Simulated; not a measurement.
# Pb3Sr, r2SCAN: a self-consistent calculation at fixed positions

Program: an electronic-structure code (development build), plane waves with its own PAW datasets. The cell is a known structure type with other elements put in, then strained and with its atoms displaced. It was generated, and needn't be a real material.

## Input

Lengths are in Å, energies in eV and positions fractional. Keys for the starting density, mixing and convergence are left out.

```yaml
crystal:
  lattice:
    - [4.869868, -0.01169, 0.049017]
    - [-0.01169, 4.872419, -0.019174]
    - [0.049017, -0.019174, 4.764649]
  atoms:
    - { symbol: Pb, position: [0.007097, 0.473182, 0.5022] }
    - { symbol: Pb, position: [0.521989, 0.011525, 0.509307] }
    - { symbol: Pb, position: [0.46069, 0.476885, 0.985148] }
    - { symbol: Sr, position: [0.99743, 0.005962, 0.000207] }
kpoints:
  mp_grid: { grid: [4, 4, 4], shift: [0.5, 0.5, 0.0] }
magnetization:
  spin_polarized: false
scf:
  occupations: { method: fermi_dirac }
  lower_state_search: "off"
hamiltonian:
  pseudopotentials: { kind: paw }
  xc: r2scan
basis:
  ecutwfc: 500
```

## Result

- Free energy: -39319.1548 eV per cell, -9829.7887 eV per atom (its zero depends on the PAW datasets)
- Energy extrapolated to zero smearing: -39319.1361 eV per cell
- Valence electrons: 52
- k-points at the start of the run: 32
- Spin: not polarised

Electrons near each atom are the smooth valence density's integral over a sphere (radii in Å: Pb 1.40, Sr 1.40). The spheres may overlap, only waves up to 11 Å⁻¹ are summed, and the values aren't ionic charges.

| Atom | Electrons |
|---|---|
| Pb 1 | 12.10 |
| Pb 2 | 12.09 |
| Pb 3 | 12.10 |
| Sr 4 | 8.12 |

Long-wave Fourier components of the smooth valence density, as the integral over the cell of the density times exp(-iG·r), in electrons:

| h k l | d, Å | Re | Im |
|---|---|---|---|
| 0 1 0 | 4.872 | -3.47 | -4.40 |
| 1 0 0 | 4.869 | -3.28 | -1.52 |
| 0 0 1 | 4.764 | -3.69 | 1.75 |
| 1 -1 0 | 3.452 | -3.09 | 3.54 |
| 1 0 1 | 3.440 | -2.93 | -3.94 |
| 1 1 0 | 3.436 | -3.65 | 3.86 |
| 0 1 -1 | 3.420 | -3.38 | 1.01 |
| 0 1 1 | 3.393 | -3.04 | 0.19 |
| 1 0 -1 | 3.371 | -3.16 | -1.61 |
| 1 -1 1 | 2.822 | 24.9 | -0.86 |
| 1 1 1 | 2.799 | 23.9 | 2.06 |
| 1 1 -1 | 2.775 | 24.3 | 1.84 |
| 1 -1 -1 | 2.769 | 24.5 | -1.12 |
| 0 2 0 | 2.436 | 20.2 | 2.44 |

This state isn't known to be the ground state.
